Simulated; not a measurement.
# Bi4Y2I2O8, PBE: a self-consistent calculation at fixed positions

Program: an electronic-structure code (development build), plane waves with its own PAW datasets. The cell is a slab in vacuum. It was generated, and needn't be a real material.

## Input

Lengths are in Å, energies in eV and positions fractional. Keys for the starting density, mixing and convergence are left out.

```yaml
crystal:
  lattice:
    - [4.057498, 0.0, 0.0]
    - [-0.137589, 9.695789, 0.0]
    - [0.0, 0.0, 20.4918334]
  atoms:
    - { symbol: Bi, position: [0.476996, 0.726618, 0.35829644] }
    - { symbol: Bi, position: [0.477013, 0.767771, 0.54382748] }
    - { symbol: Bi, position: [0.517287, 0.271498, 0.35116013] }
    - { symbol: Bi, position: [0.507314, 0.295976, 0.53783755] }
    - { symbol: "Y", position: [0.009555, 0.003673, 0.45742813] }
    - { symbol: "Y", position: [0.015054, 0.054279, 0.64307441] }
    - { symbol: I, position: [0.053, 0.524505, 0.4535951] }
    - { symbol: I, position: [0.923171, 0.512083, 0.6463837] }
    - { symbol: O, position: [0.047288, 0.842638, 0.3582156] }
    - { symbol: O, position: [0.054121, 0.885321, 0.56163986] }
    - { symbol: O, position: [0.510163, 0.888633, 0.44713217] }
    - { symbol: O, position: [0.458403, 0.903542, 0.63841491] }
    - { symbol: O, position: [0.014443, 0.136614, 0.37238845] }
    - { symbol: O, position: [0.979042, 0.174621, 0.55560436] }
    - { symbol: O, position: [0.548022, 0.164882, 0.44213814] }
    - { symbol: O, position: [0.481634, 0.173462, 0.64883987] }
kpoints:
  mp_grid: { grid: [5, 2, 1], shift: [0.5, 0.5, 0.0] }
magnetization:
  spin_polarized: false
scf:
  occupations: { method: fermi_dirac }
hamiltonian:
  pseudopotentials: { kind: paw }
  xc: pbe
basis:
  ecutwfc: 420
```

## Result

- Free energy: -76850.6912 eV per cell, -4803.1682 eV per atom (its zero depends on the PAW datasets)
- Energy extrapolated to zero smearing: -76850.5554 eV per cell
- Valence electrons: 164
- k-points at the start of the run: 5
- Spin: not polarised

Electrons near each atom are the smooth valence density's integral over a sphere (radii in Å: Bi 1.40, Y 1.40, I 1.40, O 0.95). The spheres may overlap, only waves up to 11 Å⁻¹ are summed, and the values aren't ionic charges.

| Atom | Electrons |
|---|---|
| Bi 1 | 12.66 |
| Bi 2 | 12.70 |
| Bi 3 | 12.64 |
| Bi 4 | 12.55 |
| Y 5 | 8.88 |
| Y 6 | 8.93 |
| I 7 | 15.08 |
| I 8 | 15.02 |
| O 9 | 5.56 |
| O 10 | 5.65 |
| O 11 | 5.64 |
| O 12 | 5.50 |
| O 13 | 5.53 |
| O 14 | 5.64 |
| O 15 | 5.62 |
| O 16 | 5.53 |

Long-wave Fourier components of the smooth valence density, as the integral over the cell of the density times exp(-iG·r), in electrons:

| h k l | d, Å | Re | Im |
|---|---|---|---|
| 0 0 1 | 20.492 | -128 | -0.87 |
| 0 0 2 | 10.246 | 46.4 | 1.65 |
| 0 1 0 | 9.696 | 10.5 | -3.43 |
| 0 1 1 | 8.764 | -5.77 | 1.24 |
| 0 1 -1 | 8.764 | -12.2 | 2.39 |
| 0 1 2 | 7.042 | 0.83 | 0.97 |
| 0 1 -2 | 7.042 | 8.60 | 1.55 |
| 0 0 3 | 6.831 | 20.6 | -2.15 |
| 0 1 3 | 5.584 | 2.61 | 0.02 |
| 0 1 -3 | 5.584 | -0.47 | -4.99 |
| 0 0 4 | 5.123 | -35.8 | 1.98 |
| 0 2 0 | 4.848 | -9.90 | -1.28 |
| 0 2 1 | 4.718 | 8.30 | 21.1 |
| 0 2 -1 | 4.718 | 6.16 | -22.9 |

This state isn't known to be the ground state.
